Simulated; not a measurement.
# BaSnAg2Se4, r2SCANh: a self-consistent calculation at fixed positions

Program: an electronic-structure code (development build), plane waves with its own PAW datasets. The cell is strained, with displaced atoms. It was generated, and needn't be a real material.

## Input

Lengths are in Å, energies in eV and positions fractional. Keys for the starting density, mixing and convergence are left out.

```yaml
crystal:
  lattice:
    - [-3.557832, 3.7506, 4.179148]
    - [3.568823, -3.683217, 4.127919]
    - [3.532961, 3.65962, -4.118539]
  atoms:
    - { symbol: Ba, position: [0.988372, 0.990991, 0.984245] }
    - { symbol: Sn, position: [0.46875, 0.520401, 0.990709] }
    - { symbol: Ag, position: [0.685744, 0.185787, 0.501094] }
    - { symbol: Ag, position: [0.295625, 0.815464, 0.520819] }
    - { symbol: Se, position: [0.521752, 0.52931, 0.361771] }
    - { symbol: Se, position: [0.131447, 0.125169, 0.585685] }
    - { symbol: Se, position: [0.487272, 0.89186, 0.026602] }
    - { symbol: Se, position: [0.882382, 0.494598, 0.997263] }
kpoints:
  mp_grid: { grid: [2, 2, 2], shift: [0, 0, 0] }
magnetization:
  spin_polarized: false
scf:
  occupations: { method: fermi_dirac, width: 0.1299 }
hamiltonian:
  pseudopotentials: { kind: paw }
  xc: r2scanh
basis:
  ecutwfc: 500
```

## Result

The hybrid ran on the mesh above. Its free energy and density were then corrected to a 3×4×4 mesh, by adding the change that an r2SCAN run showed between the two meshes.

- Free energy: -49128.0904 eV per cell, -6141.0113 eV per atom (its zero depends on the PAW datasets)
- Valence electrons: 126
- k-points at the start of the run: 8
- Spin: not polarised

Electrons near each atom are the smooth valence density's integral over a sphere (radii in Å: Ba 1.40, Sn 1.40, Ag 1.40, Se 1.40). The spheres may overlap, only waves up to 11 Å⁻¹ are summed, and the values aren't ionic charges.

| Atom | Electrons |
|---|---|
| Ba 1 | 7.30 |
| Sn 2 | 12.51 |
| Ag 3 | 18.06 |
| Ag 4 | 18.01 |
| Se 5 | 15.24 |
| Se 6 | 15.17 |
| Se 7 | 15.30 |
| Se 8 | 15.06 |

Long-wave Fourier components of the smooth valence density, as the integral over the cell of the density times exp(-iG·r), in electrons:

| h k l | d, Å | Re | Im |
|---|---|---|---|
| 1 0 0 | 5.574 | -23.7 | -2.44 |
| 0 1 -1 | 5.485 | -27.2 | 2.62 |
| 0 1 0 | 5.405 | 1.53 | 2.73 |
| 1 0 -1 | 5.391 | -4.33 | -2.57 |
| 1 -1 0 | 5.144 | -9.77 | 0.52 |
| 0 0 1 | 5.110 | -8.25 | -2.04 |
| 1 1 -1 | 4.153 | -35.8 | 1.56 |
| 1 -1 1 | 3.705 | 6.27 | 1.18 |
| 1 -1 -1 | 3.551 | 1.85 | 6.16 |
| 2 0 -1 | 3.246 | 35.6 | 42.9 |
| 1 1 0 | 3.244 | 25.7 | -28.9 |
| 0 2 -1 | 3.217 | 33.5 | 31.2 |
| 1 1 -2 | 3.202 | 24.0 | -30.2 |
| 2 -1 0 | 3.076 | 7.88 | -27.0 |

This state isn't known to be the ground state.
